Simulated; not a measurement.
# Cs3In2Cl2O5, r2SCAN: a self-consistent calculation at fixed positions

Program: an electronic-structure code (development build), plane waves with its own PAW datasets. The cell is a known structure type with other elements put in, then strained and with its atoms displaced. It was generated, and needn't be a real material.

## Input

Lengths are in Å, energies in eV and positions fractional. Keys for the starting density, mixing and convergence are left out.

```yaml
crystal:
  lattice:
    - [0.035246, 4.238804, -0.056593]
    - [4.300038, 0.035246, 0.035379]
    - [2.060144, 2.308984, -12.970177]
  atoms:
    - { symbol: Cs, position: [0.462144, 0.518772, 0.991403] }
    - { symbol: Cs, position: [0.380541, 0.340036, 0.306393] }
    - { symbol: Cs, position: [0.610968, 0.623427, 0.687709] }
    - { symbol: In, position: [0.082724, 0.167887, 0.846414] }
    - { symbol: In, position: [0.95411, 0.926939, 0.167228] }
    - { symbol: Cl, position: [0.200325, 0.195609, 0.587472] }
    - { symbol: Cl, position: [0.877114, 0.804244, 0.403059] }
    - { symbol: O, position: [0.58996, 0.03006, 0.834708] }
    - { symbol: O, position: [0.098471, 0.536339, 0.831718] }
    - { symbol: O, position: [0.400857, 0.905397, 0.198259] }
    - { symbol: O, position: [0.905529, 0.36109, 0.196083] }
    - { symbol: O, position: [0.998215, 0.034684, 0.008421] }
kpoints:
  mp_grid: { grid: [4, 4, 2], shift: [0.5, 0.5, 0.5] }
magnetization:
  spin_polarized: false
scf:
  occupations: { method: gaussian, width: 0.0696 }
  lower_state_search: "off"
hamiltonian:
  pseudopotentials: { kind: paw }
  xc: r2scan
basis:
  ecutwfc: 500
```

## Result

- Free energy: -33286.2730 eV per cell, -2773.8561 eV per atom (its zero depends on the PAW datasets)
- Energy extrapolated to zero smearing: -33286.2480 eV per cell
- Valence electrons: 97
- k-points at the start of the run: 16
- Spin: not polarised

Electrons near each atom are the smooth valence density's integral over a sphere (radii in Å: Cs 1.40, In 1.40, Cl 1.28, O 0.95). The spheres may overlap, only waves up to 11 Å⁻¹ are summed, and the values aren't ionic charges.

| Atom | Electrons |
|---|---|
| Cs 1 | 6.75 |
| Cs 2 | 6.75 |
| Cs 3 | 6.76 |
| In 4 | 12.76 |
| In 5 | 11.73 |
| Cl 6 | 6.14 |
| Cl 7 | 6.11 |
| O 8 | 5.55 |
| O 9 | 6.00 |
| O 10 | 5.63 |
| O 11 | 5.63 |
| O 12 | 5.63 |

Long-wave Fourier components of the smooth valence density, as its integral over the cell times exp(-iG·r), in electrons:

| h k l | d, Å | Re | Im |
|---|---|---|---|
| 0 0 1 | 12.955 | 19.9 | -1.79 |
| 0 0 2 | 6.477 | -16.9 | 3.71 |
| 0 0 3 | 4.318 | -17.0 | 8.82 |
| 0 1 0 | 4.253 | 11.3 | -6.18 |
| 0 1 1 | 4.230 | 13.9 | -9.10 |
| 1 0 1 | 4.200 | 12.6 | -4.47 |
| 1 0 0 | 4.164 | 15.1 | -4.90 |
| 0 1 -1 | 3.875 | -0.04 | 2.59 |
| 1 0 2 | 3.845 | 4.01 | -0.31 |
| 0 1 2 | 3.823 | 5.91 | -2.58 |
| 1 0 -1 | 3.764 | 3.23 | 1.73 |
| 0 1 -2 | 3.336 | -5.70 | 3.95 |
| 1 0 3 | 3.324 | -7.56 | -0.06 |
| 0 1 3 | 3.282 | -2.40 | 4.37 |

This state isn't known to be the ground state.
